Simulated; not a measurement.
# Co2, a composed functional: a self-consistent calculation at fixed positions

Program: an electronic-structure code (development build), plane waves with its own PAW datasets. The system is an isolated atom, molecule or cluster in a periodic box.

## Input

Lengths are in Å, energies in eV and positions fractional. Keys for the starting density, mixing and convergence are left out.

```yaml
crystal:
  lattice:
    - [11.660224, 0.0, 0.0]
    - [0.0, 12.580112, 0.0]
    - [0.0, 0.0, 14.653615]
  atoms:
    - { symbol: Co, position: [0.401687, 0.918364, 0.898936] }
    - { symbol: Co, position: [0.370868, 0.869472, 0.689637] }
kpoints:
  mp_grid: { grid: [1, 1, 1], shift: [0.0, 0.0, 0.0] }
magnetization:
  spin_polarized: false
scf:
  occupations: { method: fermi_dirac }
  lower_state_search: "off"
hamiltonian:
  pseudopotentials: { kind: paw }
  xc: { exchange: r2scan, correlation: pbe }
basis:
  ecutwfc: 500
```

## Result

- Free energy: -10248.2114 eV per cell, -5124.1057 eV per atom (its zero depends on the PAW datasets)
- Energy extrapolated to zero smearing: -10247.9484 eV per cell
- Valence electrons: 34
- k-points at the start of the run: 1
- Spin: not polarised

Electrons near each atom are the smooth valence density's integral over a sphere (radii in Å: Co 1.39). The spheres may overlap, only waves up to 11 Å⁻¹ are summed, and the values aren't ionic charges.

| Atom | Electrons |
|---|---|
| Co 1 | 15.78 |
| Co 2 | 15.78 |

Long-wave Fourier components of the smooth valence density, as its integral over the cell times exp(-iG·r), in electrons:

| h k l | d, Å | Re | Im |
|---|---|---|---|
| 0 0 1 | 14.654 | 7.31 | 25.6 |
| 0 1 0 | 12.580 | 25.8 | 20.3 |
| 1 0 0 | 11.660 | -24.9 | -21.6 |
| 0 1 1 | 9.545 | -8.61 | 21.0 |
| 0 1 -1 | 9.545 | 23.3 | -16.8 |
| 1 0 1 | 9.124 | 10.1 | -21.7 |
| 1 0 -1 | 9.124 | -23.2 | 15.1 |
| 1 1 0 | 8.552 | -5.93 | -30.9 |
| 1 -1 0 | 8.552 | -32.3 | -1.55 |
| 1 1 1 | 7.386 | 17.7 | -8.96 |
| 1 1 -1 | 7.386 | -29.3 | -2.60 |
| 1 -1 1 | 7.386 | -6.04 | -25.8 |
| 1 -1 -1 | 7.386 | -7.78 | 23.0 |
| 0 0 2 | 7.327 | -7.16 | 4.46 |

This state isn't known to be the ground state.
